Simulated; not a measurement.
# InLa3O, a composed functional: a self-consistent calculation at fixed positions

Program: an electronic-structure code (development build), plane waves with its own PAW datasets. The cell is a known structure type with other elements put in, at an estimated volume. It was generated, and needn't be a real material.

## Input

Lengths are in Å, energies in eV and positions fractional. Keys for the starting density, mixing and convergence are left out.

```yaml
crystal:
  lattice:
    - [5.059011, 0.0, 0.0]
    - [0.0, 5.059011, 0.0]
    - [0.0, 0.0, 5.059011]
  atoms:
    - { symbol: In, position: [0.0, 0.0, 0.0] }
    - { symbol: La, position: [0.5, 0.5, 0.0] }
    - { symbol: La, position: [0.0, 0.5, 0.5] }
    - { symbol: La, position: [0.5, 0.0, 0.5] }
    - { symbol: O, position: [0.5, 0.5, 0.5] }
kpoints:
  mp_grid: { grid: [4, 4, 4], shift: [0.0, 0.0, 0.0] }
magnetization:
  spin_polarized: false
scf:
  occupations: { method: fermi_dirac, width: 0.0463 }
  lower_state_search: "off"
hamiltonian:
  pseudopotentials: { kind: paw }
  xc: { exchange: r2scan, correlation: pbe }
basis:
  ecutwfc: 500
```

## Result

- Free energy: -24977.4112 eV per cell, -4995.4822 eV per atom (its zero depends on the PAW datasets)
- Energy extrapolated to zero smearing: -24977.4014 eV per cell
- Valence electrons: 52
- k-points at the start of the run: 10
- Spin: not polarised

Electrons near each atom are the smooth valence density's integral over a sphere (radii in Å: In 1.40, La 1.40, O 0.95). The spheres may overlap, only waves up to 11 Å⁻¹ are summed, and the values aren't ionic charges.

| Atom | Electrons |
|---|---|
| In 1 | 11.49 |
| La 2 | 8.28 |
| La 3 | 8.28 |
| La 4 | 8.28 |
| O 5 | 5.73 |

Long-wave Fourier components of the smooth valence density, as its integral over the cell times exp(-iG·r), in electrons:

| h k l | d, Å | Re | Im |
|---|---|---|---|
| 0 0 1 | 5.059 | -2.16 | 0.00 |
| 0 1 0 | 5.059 | -2.16 | 0.00 |
| 1 0 0 | 5.059 | -2.16 | 0.00 |
| 0 1 1 | 3.577 | 8.49 | 0.00 |
| 0 1 -1 | 3.577 | 8.49 | 0.00 |
| 1 0 1 | 3.577 | 8.49 | 0.00 |
| 1 0 -1 | 3.577 | 8.49 | 0.00 |
| 1 1 0 | 3.577 | 8.49 | 0.00 |
| 1 -1 0 | 3.577 | 8.49 | 0.00 |
| 1 1 1 | 2.921 | 14.2 | 0.00 |
| 1 1 -1 | 2.921 | 14.2 | 0.00 |
| 1 -1 1 | 2.921 | 14.2 | 0.00 |
| 1 -1 -1 | 2.921 | 14.2 | 0.00 |
| 0 0 2 | 2.530 | 18.8 | 0.00 |

This state isn't known to be the ground state.
